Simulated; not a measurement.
# Os4I3, a composed functional: a self-consistent calculation at fixed positions

Program: an electronic-structure code (development build), plane waves with its own PAW datasets. The cell is a crystal's, with a point defect. It was generated, and needn't be a real material.

## Input

Lengths are in Å, energies in eV and positions fractional. Keys for the starting density, mixing and convergence are left out.

```yaml
crystal:
  lattice:
    - [7.935601, 3.958184, -0.012989]
    - [0.003031, 7.910307, 0.004811]
    - [-0.007697, 0.002405, 3.97534]
  atoms:
    - { symbol: Os, position: [0.241114, 0.161213, 0.548564] }
    - { symbol: Os, position: [0.23508, 0.618154, 0.402097] }
    - { symbol: Os, position: [0.742248, 0.390235, 0.535144] }
    - { symbol: Os, position: [0.750308, 0.895094, 0.496568] }
    - { symbol: I, position: [0.002595, 0.530595, 0.053948] }
    - { symbol: I, position: [0.468418, 0.304085, 0.905375] }
    - { symbol: I, position: [0.532266, 0.740684, 0.005882] }
kpoints:
  mp_grid: { grid: [3, 3, 5], shift: [0.0, 0.0, 0.5] }
magnetization:
  spin_polarized: false
scf:
  occupations: { method: gaussian, width: 0.0111 }
  lower_state_search: "off"
hamiltonian:
  pseudopotentials: { kind: paw }
  xc: { exchange: slater, correlation: lyp }
basis:
  ecutwfc: 420
```

## Result

- Free energy: -65909.2408 eV per cell, -9415.6058 eV per atom (its zero depends on the PAW datasets)
- Energy extrapolated to zero smearing: -65909.2403 eV per cell
- Valence electrons: 115
- k-points at the start of the run: 23
- Spin: not polarised

Electrons near each atom are the smooth valence density's integral over a sphere (radii in Å: Os 1.40, I 1.40). The spheres may overlap, only waves up to 11 Å⁻¹ are summed, and the values aren't ionic charges.

| Atom | Electrons |
|---|---|
| Os 1 | 14.09 |
| Os 2 | 14.19 |
| Os 3 | 14.09 |
| Os 4 | 14.07 |
| I 5 | 14.82 |
| I 6 | 14.81 |
| I 7 | 14.79 |

Long-wave Fourier components of the smooth valence density, as its integral over the cell times exp(-iG·r), in electrons:

| h k l | d, Å | Re | Im |
|---|---|---|---|
| 1 0 0 | 7.934 | -13.3 | -0.11 |
| 1 1 0 | 7.082 | -17.0 | 7.03 |
| 0 1 0 | 7.077 | -23.4 | 0.92 |
| 2 1 0 | 4.399 | -5.60 | 6.48 |
| 1 -1 0 | 4.395 | -0.83 | 1.30 |
| 0 0 1 | 3.975 | -8.48 | 1.41 |
| 2 0 0 | 3.967 | -10.2 | -4.96 |
| 1 2 0 | 3.955 | -9.33 | -4.65 |
| 1 0 -1 | 3.560 | -6.78 | 8.12 |
| 1 0 1 | 3.549 | -14.1 | -12.0 |
| 2 2 0 | 3.541 | -14.2 | 1.14 |
| 0 2 0 | 3.539 | -8.59 | 2.13 |
| 0 1 1 | 3.470 | 1.86 | 12.9 |
| 1 1 -1 | 3.467 | -10.6 | -1.67 |

This state isn't known to be the ground state.
